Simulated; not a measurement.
# I4Zn4O16H4, a composed functional: a self-consistent calculation at fixed positions

Program: an electronic-structure code (development build), plane waves with its own PAW datasets. The cell is a slab in vacuum. It was generated, and needn't be a real material.

## Input

Lengths are in Å, energies in eV and positions fractional. Keys for the starting density, mixing and convergence are left out.

```yaml
crystal:
  lattice:
    - [6.479696, 0.0, 0.0]
    - [-0.083126, -11.070161, 0.0]
    - [0.0, 0.0, 21.12508405]
  atoms:
    - { symbol: I, position: [0.636981, 0.074234, 0.40236526] }
    - { symbol: I, position: [0.63286, 0.579801, 0.5243536] }
    - { symbol: I, position: [0.137546, 0.685369, 0.4081592] }
    - { symbol: I, position: [0.129884, 0.188702, 0.52153821] }
    - { symbol: Zn, position: [0.892035, 0.385417, 0.40445947] }
    - { symbol: Zn, position: [0.885851, 0.883525, 0.52177378] }
    - { symbol: Zn, position: [0.395046, 0.386106, 0.40353472] }
    - { symbol: Zn, position: [0.38772, 0.877891, 0.52157556] }
    - { symbol: O, position: [0.633947, 0.440127, 0.47191922] }
    - { symbol: O, position: [0.621707, 0.940393, 0.5912675] }
    - { symbol: O, position: [0.134173, 0.324889, 0.47409271] }
    - { symbol: O, position: [0.12857, 0.82847, 0.59131401] }
    - { symbol: O, position: [0.41868, 0.041572, 0.46175467] }
    - { symbol: O, position: [0.405506, 0.54751, 0.57677351] }
    - { symbol: O, position: [0.91737, 0.730013, 0.45991052] }
    - { symbol: O, position: [0.909297, 0.229623, 0.57606756] }
    - { symbol: O, position: [0.422533, 0.540506, 0.46820271] }
    - { symbol: O, position: [0.412427, 0.042211, 0.58380628] }
    - { symbol: O, position: [0.915006, 0.224661, 0.46908781] }
    - { symbol: O, position: [0.911016, 0.725029, 0.58482022] }
    - { symbol: O, position: [0.137372, 0.972397, 0.48292618] }
    - { symbol: O, position: [0.122518, 0.475376, 0.59589046] }
    - { symbol: O, position: [0.640511, 0.796743, 0.48115216] }
    - { symbol: O, position: [0.616483, 0.298915, 0.59763474] }
    - { symbol: H, position: [0.131014, 0.046528, 0.46201539] }
    - { symbol: H, position: [0.11531, 0.550652, 0.57614532] }
    - { symbol: H, position: [0.63126, 0.719073, 0.4592282] }
    - { symbol: H, position: [0.613047, 0.221437, 0.57613846] }
kpoints:
  mp_grid: { grid: [3, 2, 1], shift: [0.5, 0.5, 0.0] }
magnetization:
  spin_polarized: false
scf:
  occupations: { method: fermi_dirac }
  lower_state_search: "off"
hamiltonian:
  pseudopotentials: { kind: paw }
  xc: { exchange: r2scan, correlation: pbe }
efield:
  axis: 3
  dipole_correction: true
  amplitude: 0.174
basis:
  ecutwfc: 500
```

## Result

- Free energy: -52514.9136 eV per cell, -1875.5326 eV per atom (its zero depends on the PAW datasets)
- Energy extrapolated to zero smearing: -52514.5756 eV per cell
- Valence electrons: 216
- k-points at the start of the run: 3
- Spin: not polarised

Electrons near each atom are the smooth valence density's integral over a sphere (radii in Å: I 1.40, Zn 1.40, O 0.95, H 0.66). The spheres may overlap, only waves up to 11 Å⁻¹ are summed, and the values aren't ionic charges.

| Atom | Electrons |
|---|---|
| I 1 | 15.16 |
| I 2 | 15.65 |
| I 3 | 15.24 |
| I 4 | 15.88 |
| Zn 5 | 10.80 |
| Zn 6 | 11.19 |
| Zn 7 | 10.84 |
| Zn 8 | 11.12 |
| O 9 | 5.67 |
| O 10 | 5.31 |
| O 11 | 5.75 |
| O 12 | 5.31 |
| O 13 | 5.63 |
| O 14 | 5.55 |
| O 15 | 5.70 |
| O 16 | 5.54 |
| O 17 | 5.68 |
| O 18 | 5.31 |
| O 19 | 5.71 |
| O 20 | 5.32 |
| O 21 | 5.89 |
| O 22 | 5.59 |
| O 23 | 5.85 |
| O 24 | 5.55 |
| H 25 | 1.19 |
| H 26 | 1.16 |
| H 27 | 1.06 |
| H 28 | 1.05 |

Long-wave Fourier components of the smooth valence density, as its integral over the cell times exp(-iG·r), in electrons:

| h k l | d, Å | Re | Im |
|---|---|---|---|
| 0 0 1 | 21.125 | -195 | -7.31 |
| 0 1 0 | 11.070 | -0.40 | 1.15 |
| 0 0 2 | 10.562 | 140 | 10.4 |
| 0 1 1 | 9.805 | -7.27 | 3.47 |
| 0 1 -1 | 9.805 | 5.10 | -8.61 |
| 0 1 2 | 7.642 | 15.1 | -4.32 |
| 0 1 -2 | 7.642 | -5.29 | 16.4 |
| 0 0 3 | 7.042 | -71.9 | -7.72 |
| 1 0 0 | 6.479 | -0.37 | 0.34 |
| 1 0 1 | 6.195 | 0.53 | 0.13 |
| 1 0 -1 | 6.195 | -0.50 | -0.31 |
| 0 1 3 | 5.941 | -20.5 | 2.15 |
| 0 1 -3 | 5.941 | 1.33 | -21.7 |
| 1 -1 0 | 5.610 | -0.93 | 0.94 |

This state isn't known to be the ground state.
